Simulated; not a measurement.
# CoF3Cs, r2SCAN: a self-consistent calculation at fixed positions

Program: an electronic-structure code (development build), plane waves with its own PAW datasets. The cell is a known structure type with other elements put in, at an estimated volume. It was generated, and needn't be a real material.

## Input

Lengths are in Å, energies in eV and positions fractional. Keys for the starting density, mixing and convergence are left out.

```yaml
crystal:
  lattice:
    - [4.1564455, 0.0, 0.0]
    - [0.0, 4.1564455, 0.0]
    - [0.0, 0.0, 4.1564455]
  atoms:
    - { symbol: Co, position: [0.0, 0.0, 0.0], spin: 3.0 }
    - { symbol: F, position: [0.5, 0.0, 0.0] }
    - { symbol: F, position: [0.0, 0.5, 0.0] }
    - { symbol: F, position: [0.0, 0.0, 0.5] }
    - { symbol: Cs, position: [0.5, 0.5, 0.5] }
kpoints:
  mp_grid: { grid: [4, 4, 4], shift: [0.0, 0.0, 0.0] }
magnetization:
  spin_polarized: true
scf:
  occupations: { method: fermi_dirac, width: 0.0104 }
hamiltonian:
  pseudopotentials: { kind: paw }
  xc: r2scan
basis:
  ecutwfc: 500
```

## Result

- Free energy: -13250.6631 eV per cell, -2650.1326 eV per atom (its zero depends on the PAW datasets)
- Energy extrapolated to zero smearing: -13250.6631 eV per cell
- Valence electrons: 47
- k-points at the start of the run: 36 (the crystal's symmetry wasn't imposed)
- Spin: collinear
- Total spin moment of the cell: about 3.0 μB

Electrons near each atom are the smooth valence density's integral over a sphere (radii in Å: Co 1.39, F 0.96, Cs 1.40). The spheres may overlap, only waves up to 11 Å⁻¹ are summed, and the values aren't ionic charges. The spin moments are the program's own, from other spheres that don't overlap.

| Atom | Electrons | Spin moment, μB |
|---|---|---|
| Co 1 | 16.18 | 2.65 |
| F 2 | 6.75 | 0.06 |
| F 3 | 6.75 | 0.06 |
| F 4 | 6.75 | 0.06 |
| Cs 5 | 6.77 | 0.00 |

Long-wave Fourier components of the smooth valence density, as the integral over the cell of the density times exp(-iG·r), in electrons:

| h k l | d, Å | Re | Im |
|---|---|---|---|
| 0 0 1 | 4.156 | 15.3 | 0.00 |
| 0 1 0 | 4.156 | 15.3 | 0.00 |
| 1 0 0 | 4.156 | 15.3 | 0.00 |
| 0 1 1 | 2.939 | 9.64 | 0.00 |
| 0 1 -1 | 2.939 | 9.69 | 0.00 |
| 1 0 1 | 2.939 | 9.69 | 0.00 |
| 1 0 -1 | 2.939 | 9.64 | 0.00 |
| 1 1 0 | 2.939 | 9.64 | 0.00 |
| 1 -1 0 | 2.939 | 9.69 | 0.00 |
| 1 1 1 | 2.400 | -4.94 | 0.00 |
| 1 1 -1 | 2.400 | -4.94 | 0.00 |
| 1 -1 1 | 2.400 | -4.91 | 0.00 |
| 1 -1 -1 | 2.400 | -4.94 | 0.00 |
| 0 0 2 | 2.078 | 23.2 | 0.00 |

This state isn't known to be the ground state.
